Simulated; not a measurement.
# Ni4Sn2Hf4, a composed functional: a self-consistent calculation at fixed positions

Program: an electronic-structure code (development build), plane waves with its own PAW datasets. The cell is a known structure type with other elements put in, then strained and with its atoms displaced. It was generated, and needn't be a real material.

## Input

Lengths are in Å, energies in eV and positions fractional. Keys for the starting density, mixing and convergence are left out.

```yaml
crystal:
  lattice:
    - [7.198871, -0.093404, 0.113533]
    - [-0.093404, 7.437616, 0.113116]
    - [0.054863, 0.054662, 3.400722]
  atoms:
    - { symbol: Ni, position: [0.357891, 0.885833, 0.013614] }
    - { symbol: Ni, position: [0.117807, 0.383358, 0.032834] }
    - { symbol: Ni, position: [0.595003, 0.144751, 0.035749] }
    - { symbol: Ni, position: [0.857516, 0.613977, 0.994935] }
    - { symbol: Sn, position: [0.00654, 0.984802, 0.021373] }
    - { symbol: Sn, position: [0.504794, 0.491486, 0.960549] }
    - { symbol: Hf, position: [0.161673, 0.690543, 0.513742] }
    - { symbol: Hf, position: [0.332136, 0.176917, 0.483242] }
    - { symbol: Hf, position: [0.843718, 0.327446, 0.513344] }
    - { symbol: Hf, position: [0.664482, 0.833454, 0.495034] }
kpoints:
  mp_grid: { grid: [2, 2, 3], shift: [0, 0, 0] }
magnetization:
  spin_polarized: false
scf:
  occupations: { method: fermi_dirac, width: 0.0693 }
hamiltonian:
  pseudopotentials: { kind: paw }
  xc: { exchange: pbe, correlation: pbe, exx: { coeff: 0.397 } }
basis:
  ecutwfc: 420
```

## Result

The hybrid ran on the mesh above. Its free energy and density were then corrected to a 3×3×5 mesh, by adding the change that a PBE run showed between the two meshes.

- Free energy: -98283.3958 eV per cell, -9828.3396 eV per atom (its zero depends on the PAW datasets)
- Valence electrons: 204
- k-points at the start of the run: 8
- Spin: not polarised

Electrons near each atom are the smooth valence density's integral over a sphere (radii in Å: Ni 1.38, Sn 1.40, Hf 1.40). The spheres may overlap, only waves up to 11 Å⁻¹ are summed, and the values aren't ionic charges.

| Atom | Electrons |
|---|---|
| Ni 1 | 17.97 |
| Ni 2 | 17.89 |
| Ni 3 | 17.97 |
| Ni 4 | 17.91 |
| Sn 5 | 12.35 |
| Sn 6 | 12.31 |
| Hf 7 | 23.78 |
| Hf 8 | 23.83 |
| Hf 9 | 23.77 |
| Hf 10 | 23.68 |

Long-wave Fourier components of the smooth valence density, as its integral over the cell times exp(-iG·r), in electrons:

| h k l | d, Å | Re | Im |
|---|---|---|---|
| 0 1 0 | 7.433 | 0.41 | -1.56 |
| 1 0 0 | 7.194 | 0.27 | -2.74 |
| 1 -1 0 | 5.239 | -30.8 | -11.2 |
| 1 1 0 | 5.103 | -30.7 | -2.69 |
| 0 2 0 | 3.716 | -25.9 | 7.48 |
| 2 0 0 | 3.597 | -15.7 | -0.76 |
| 0 0 1 | 3.398 | 0.67 | -5.41 |
| 1 -2 0 | 3.338 | 11.2 | -4.28 |
| 2 -1 0 | 3.272 | -19.6 | 8.50 |
| 1 2 0 | 3.267 | -8.33 | 7.57 |
| 2 1 0 | 3.205 | 19.3 | -9.92 |
| 0 1 1 | 3.128 | -8.71 | -8.21 |
| 1 0 1 | 3.112 | -4.94 | -0.08 |
| 0 1 -1 | 3.054 | 1.31 | 4.95 |

This state isn't known to be the ground state.
